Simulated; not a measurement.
# NbCrF6, r2SCAN +U with spin-orbit coupling: a self-consistent calculation at fixed positions

Program: an electronic-structure code (development build), plane waves with its own PAW datasets. The cell is strained, with displaced atoms. It was generated, and needn't be a real material.

## Input

Lengths are in Å, energies in eV and positions fractional. Keys for the starting density, mixing and convergence are left out.

```yaml
crystal:
  lattice:
    - [-0.02247, 5.58044, -0.066711]
    - [5.558921, -0.02247, 0.035706]
    - [2.740986, 2.829878, -4.290595]
  atoms:
    - { symbol: Nb, position: [0.992121, 0.99573, 0.007787], spin: 1, spin_axis: [0.47056, 0.48582, -0.73659] }
    - { symbol: Cr, position: [0.515536, 0.515597, 0.968979], spin: -3, spin_axis: [0.47056, 0.48582, -0.73659] }
    - { symbol: F, position: [0.269312, 0.261797, 0.992593] }
    - { symbol: F, position: [0.258919, 0.751477, 0.999037] }
    - { symbol: F, position: [0.774183, 0.781007, 0.989918] }
    - { symbol: F, position: [0.769528, 0.264743, 0.984323] }
    - { symbol: F, position: [0.212726, 0.227496, 0.562453] }
    - { symbol: F, position: [0.790555, 0.778676, 0.426906] }
kpoints:
  mp_grid: { grid: [4, 4, 4], shift: [0.0, 0.5, 0.5] }
magnetization:
  noncollinear: true
  spin_orbit: true
scf:
  occupations: { method: fermi_dirac }
hamiltonian:
  pseudopotentials: { kind: paw_fr }
  xc: r2scan
  hubbard:
    projectors: all-electron-ortho-atomic
    sites: [{ species: Cr, l: d, u: 3.07, j: 0.42 }]
basis:
  ecutwfc: 500
```

## Result

- Free energy: -12803.4117 eV per cell, -1600.4265 eV per atom (its zero depends on the PAW datasets)
- Energy extrapolated to zero smearing: -12803.4053 eV per cell
- Valence electrons: 69
- k-points at the start of the run: 64
- Spin: spinor wavefunctions
- Total spin moment of the cell: about (-1.4, -1.5, 2.2) μB

Electrons near each atom are the smooth valence density's integral over a sphere (radii in Å: Nb 1.40, Cr 1.40, F 0.96). The spheres may overlap, only waves up to 11 Å⁻¹ are summed, and the values aren't ionic charges. The spin moments are the program's own, under a smooth weight round each atom that overlaps its neighbours', so an atom can show some of a neighbour's spin and they needn't add up to the total.

| Atom | Electrons | Spin moment (x, y, z), μB |
|---|---|---|
| Nb 1 | 12.62 | 0.30, 0.31, -0.46 |
| Cr 2 | 13.38 | -1.59, -1.64, 2.49 |
| F 3 | 6.82 | -0.08, -0.08, 0.12 |
| F 4 | 6.81 | -0.05, -0.05, 0.07 |
| F 5 | 6.89 | 0.03, 0.03, -0.05 |
| F 6 | 6.82 | -0.02, -0.03, 0.04 |
| F 7 | 6.78 | -0.01, -0.01, 0.02 |
| F 8 | 6.84 | -0.02, -0.02, 0.04 |

Eigenvalues of the Hubbard occupation matrices (spin and orbital together):

- Cr 2 3d: 0.03 0.03 0.05 0.06 0.12 0.15 0.96 0.98 0.98 0.98

Long-wave Fourier components of the smooth valence density, as its integral over the cell times exp(-iG·r), in electrons:

| h k l | d, Å | Re | Im |
|---|---|---|---|
| 1 0 1 | 4.724 | 0.22 | -1.06 |
| 0 1 0 | 4.687 | 0.24 | 1.12 |
| 0 1 1 | 4.633 | 2.03 | -1.29 |
| 1 0 0 | 4.622 | 1.65 | 1.31 |
| 0 0 1 | 4.274 | 33.3 | 2.67 |
| 1 -1 0 | 3.953 | 31.2 | 0.76 |
| 1 1 1 | 3.922 | 31.5 | 1.84 |
| 1 -1 1 | 2.940 | 5.29 | 1.61 |
| 1 1 2 | 2.901 | 5.81 | 2.64 |
| 1 1 0 | 2.879 | 5.68 | 0.41 |
| 1 -1 -1 | 2.865 | 5.85 | -0.70 |
| 2 0 1 | 2.790 | 4.80 | 4.12 |
| 0 2 1 | 2.779 | 4.75 | 2.75 |
| 1 0 2 | 2.562 | -8.66 | -3.05 |

This state isn't known to be the ground state.
